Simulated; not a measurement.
# I4Zn2, r2SCAN: a self-consistent calculation at fixed positions

Program: an electronic-structure code (development build), plane waves with its own PAW datasets. The cell is a known structure type with other elements put in, then strained and with its atoms displaced. It was generated, and needn't be a real material.

## Input

Lengths are in Å, energies in eV and positions fractional. Keys for the starting density, mixing and convergence are left out.

```yaml
crystal:
  lattice:
    - [-0.045806, 6.218466, 0.108151]
    - [6.179341, -0.045806, -0.120835]
    - [3.182387, 2.982847, -6.209886]
  atoms:
    - { symbol: I, position: [0.362118, 0.373551, 0.749843] }
    - { symbol: I, position: [0.626977, 0.128983, 0.257456] }
    - { symbol: I, position: [0.875878, 0.860993, 0.750288] }
    - { symbol: I, position: [0.126116, 0.620546, 0.24086] }
    - { symbol: Zn, position: [0.996266, 0.988516, 0.993783] }
    - { symbol: Zn, position: [0.754923, 0.250198, 0.494727] }
kpoints:
  mp_grid: { grid: [3, 4, 3], shift: [0.5, 0.0, 0.5] }
magnetization:
  spin_polarized: false
scf:
  occupations: { method: gaussian, width: 0.0142 }
  lower_state_search: "off"
hamiltonian:
  pseudopotentials: { kind: paw }
  xc: r2scan
basis:
  ecutwfc: 500
```

## Result

- Free energy: -36767.4335 eV per cell, -6127.9056 eV per atom (its zero depends on the PAW datasets)
- Energy extrapolated to zero smearing: -36767.4335 eV per cell
- Valence electrons: 92
- k-points at the start of the run: 19
- Spin: not polarised

Electrons near each atom are the smooth valence density's integral over a sphere (radii in Å: I 1.40, Zn 1.40). The spheres may overlap, only waves up to 11 Å⁻¹ are summed, and the values aren't ionic charges.

| Atom | Electrons |
|---|---|
| I 1 | 15.08 |
| I 2 | 15.10 |
| I 3 | 15.10 |
| I 4 | 15.11 |
| Zn 5 | 11.07 |
| Zn 6 | 11.07 |

Long-wave Fourier components of the smooth valence density, as the integral over the cell of the density times exp(-iG·r), in electrons:

| h k l | d, Å | Re | Im |
|---|---|---|---|
| 0 0 1 | 6.197 | 0.16 | 0.10 |
| 1 0 0 | 5.632 | 11.8 | 9.91 |
| 0 1 1 | 5.613 | 7.71 | 12.4 |
| 1 0 1 | 5.482 | 12.4 | -9.96 |
| 0 1 0 | 5.446 | 9.01 | -9.46 |
| 1 -1 0 | 4.411 | -0.08 | -0.19 |
| 1 1 1 | 4.351 | -0.09 | -1.00 |
| 1 -1 -1 | 3.683 | 17.8 | -48.5 |
| 1 1 2 | 3.566 | 20.1 | -44.0 |
| 1 1 0 | 3.556 | 16.3 | 46.6 |
| 1 -1 1 | 3.510 | 18.5 | 45.6 |
| 0 1 2 | 3.496 | 12.1 | -5.95 |
| 1 0 -1 | 3.495 | 8.44 | -10.5 |
| 1 0 2 | 3.389 | 5.96 | 8.66 |

This state isn't known to be the ground state.
